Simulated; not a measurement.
# Ge6Pd2, PBE: a self-consistent calculation at fixed positions

Program: an electronic-structure code (development build), plane waves with its own PAW datasets. The cell is a known structure type with other elements put in, at an estimated volume. It was generated, and needn't be a real material.

## Input

Lengths are in Å, energies in eV and positions fractional. Keys for the starting density, mixing and convergence are left out.

```yaml
crystal:
  lattice:
    - [4.464354, 0.0, 0.0]
    - [-2.232177, 3.866248, 0.0]
    - [0.0, 0.0, 6.794519]
  atoms:
    - { symbol: Ge, position: [0.818, 0.182, 0.083] }
    - { symbol: Ge, position: [0.636, 0.818, 0.583] }
    - { symbol: Ge, position: [0.818, 0.636, 0.083] }
    - { symbol: Ge, position: [0.182, 0.818, 0.583] }
    - { symbol: Ge, position: [0.364, 0.182, 0.083] }
    - { symbol: Ge, position: [0.182, 0.364, 0.583] }
    - { symbol: Pd, position: [0.3333, 0.6667, 0.25] }
    - { symbol: Pd, position: [0.6666, 0.3333, 0.75] }
kpoints:
  mp_grid: { grid: [5, 5, 3], shift: [0.0, 0.0, 0.5] }
magnetization:
  spin_polarized: false
scf:
  occupations: { method: fermi_dirac }
  lower_state_search: "off"
hamiltonian:
  pseudopotentials: { kind: paw }
  xc: pbe
basis:
  ecutwfc: 420
```

## Result

- Free energy: -39701.3700 eV per cell, -4962.6712 eV per atom (its zero depends on the PAW datasets)
- Energy extrapolated to zero smearing: -39701.3158 eV per cell
- Valence electrons: 120
- k-points at the start of the run: 24
- Spin: not polarised

Electrons near each atom are the smooth valence density's integral over a sphere (radii in Å: Ge 1.40, Pd 1.40). The spheres may overlap, only waves up to 11 Å⁻¹ are summed, and the values aren't ionic charges.

| Atom | Electrons |
|---|---|
| Ge 1 | 14.25 |
| Ge 2 | 14.25 |
| Ge 3 | 14.25 |
| Ge 4 | 14.25 |
| Ge 5 | 14.25 |
| Ge 6 | 14.25 |
| Pd 7 | 17.90 |
| Pd 8 | 17.90 |

Long-wave Fourier components of the smooth valence density, as its integral over the cell times exp(-iG·r), in electrons:

| h k l | d, Å | Re | Im |
|---|---|---|---|
| 0 1 0 | 3.866 | -9.94 | 0.00 |
| 1 0 0 | 3.866 | -9.94 | 0.00 |
| 1 -1 0 | 3.866 | -9.94 | 0.00 |
| 0 0 2 | 3.397 | 5.89 | -53.6 |
| 0 1 1 | 3.360 | 10.9 | -19.1 |
| 0 1 -1 | 3.360 | -10.9 | -19.1 |
| 1 0 1 | 3.360 | -10.9 | 19.1 |
| 1 0 -1 | 3.360 | 10.9 | 19.1 |
| 1 -1 1 | 3.360 | 10.9 | -19.1 |
| 1 -1 -1 | 3.360 | -10.9 | -19.1 |
| 0 1 2 | 2.552 | 11.6 | -2.50 |
| 0 1 -2 | 2.552 | 11.6 | 2.50 |
| 1 0 2 | 2.552 | 11.6 | -2.49 |
| 1 0 -2 | 2.552 | 11.6 | 2.50 |

This state isn't known to be the ground state.
